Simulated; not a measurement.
# La2O6MgGe, r2SCAN: a self-consistent calculation at fixed positions

Program: an electronic-structure code (development build), plane waves with its own PAW datasets. The cell is a crystal's, with a point defect. It was generated, and needn't be a real material.

## Input

Lengths are in Å, energies in eV and positions fractional. Keys for the starting density, mixing and convergence are left out.

```yaml
crystal:
  lattice:
    - [2.820326, 1.509577, 4.524476]
    - [-2.900342, 1.734751, 4.493467]
    - [0.154999, -3.198482, 4.492552]
  atoms:
    - { symbol: La, position: [0.756857, 0.74217, 0.787742] }
    - { symbol: O, position: [0.494263, 0.505332, 0.487768] }
    - { symbol: Mg, position: [0.001331, 0.985206, 0.995447] }
    - { symbol: O, position: [0.677997, 0.269318, 0.813975] }
    - { symbol: O, position: [0.75804, 0.679549, 0.273454] }
    - { symbol: O, position: [0.234825, 0.785881, 0.715278] }
    - { symbol: O, position: [0.272705, 0.32317, 0.724691] }
    - { symbol: Ge, position: [0.712447, 0.203762, 0.383126] }
    - { symbol: O, position: [0.350652, 0.717339, 0.237797] }
    - { symbol: La, position: [0.266183, 0.241295, 0.251541] }
kpoints:
  mp_grid: { grid: [4, 4, 4], shift: [0.5, 0.5, 0.0] }
magnetization:
  spin_polarized: true
scf:
  occupations: { method: gaussian, width: 0.0157 }
hamiltonian:
  pseudopotentials: { kind: paw }
  xc: r2scan
total_charge: 1
basis:
  ecutwfc: 500
```

## Result

- Free energy: -22176.6945 eV per cell, -2217.6694 eV per atom (its zero depends on the PAW datasets)
- Energy extrapolated to zero smearing: -22176.6945 eV per cell
- Valence electrons: 81
- k-points at the start of the run: 32
- Spin: collinear
- Total spin moment of the cell: about 0.1 μB

Electrons near each atom are the smooth valence density's integral over a sphere (radii in Å: La 1.40, O 0.95, Mg 1.40, Ge 1.40). The spheres may overlap, only waves up to 11 Å⁻¹ are summed, and the values aren't ionic charges. The spin moments are the program's own, from other spheres that don't overlap.

| Atom | Electrons | Spin moment, μB |
|---|---|---|
| La 1 | 8.23 | 0.00 |
| O 2 | 5.65 | 0.00 |
| Mg 3 | 9.66 | 0.00 |
| O 4 | 5.60 | 0.01 |
| O 5 | 5.59 | 0.01 |
| O 6 | 5.63 | 0.00 |
| O 7 | 5.61 | 0.01 |
| Ge 8 | 13.89 | 0.01 |
| O 9 | 5.57 | 0.01 |
| La 10 | 8.16 | 0.01 |

Long-wave Fourier components of the smooth valence density, as its integral over the cell times exp(-iG·r), in electrons:

| h k l | d, Å | Re | Im |
|---|---|---|---|
| 0 1 0 | 4.753 | 1.47 | -4.91 |
| 0 0 1 | 4.520 | -4.09 | -3.08 |
| 1 1 1 | 4.503 | -6.88 | -3.84 |
| 1 0 0 | 4.495 | -5.21 | 6.26 |
| 1 0 1 | 4.077 | 15.8 | -0.07 |
| 1 1 0 | 3.932 | 16.2 | 6.27 |
| 0 1 1 | 3.859 | 5.55 | 6.42 |
| 0 1 -1 | 2.896 | 10.7 | 6.27 |
| 1 -1 0 | 2.853 | 6.03 | -2.02 |
| 1 2 1 | 2.806 | 6.54 | 0.80 |
| 2 1 1 | 2.769 | 16.8 | 3.20 |
| 1 1 2 | 2.754 | 9.46 | 9.21 |
| 1 0 -1 | 2.705 | 6.19 | -6.17 |
| 1 -1 1 | 2.503 | 11.4 | 0.32 |

This state isn't known to be the ground state.
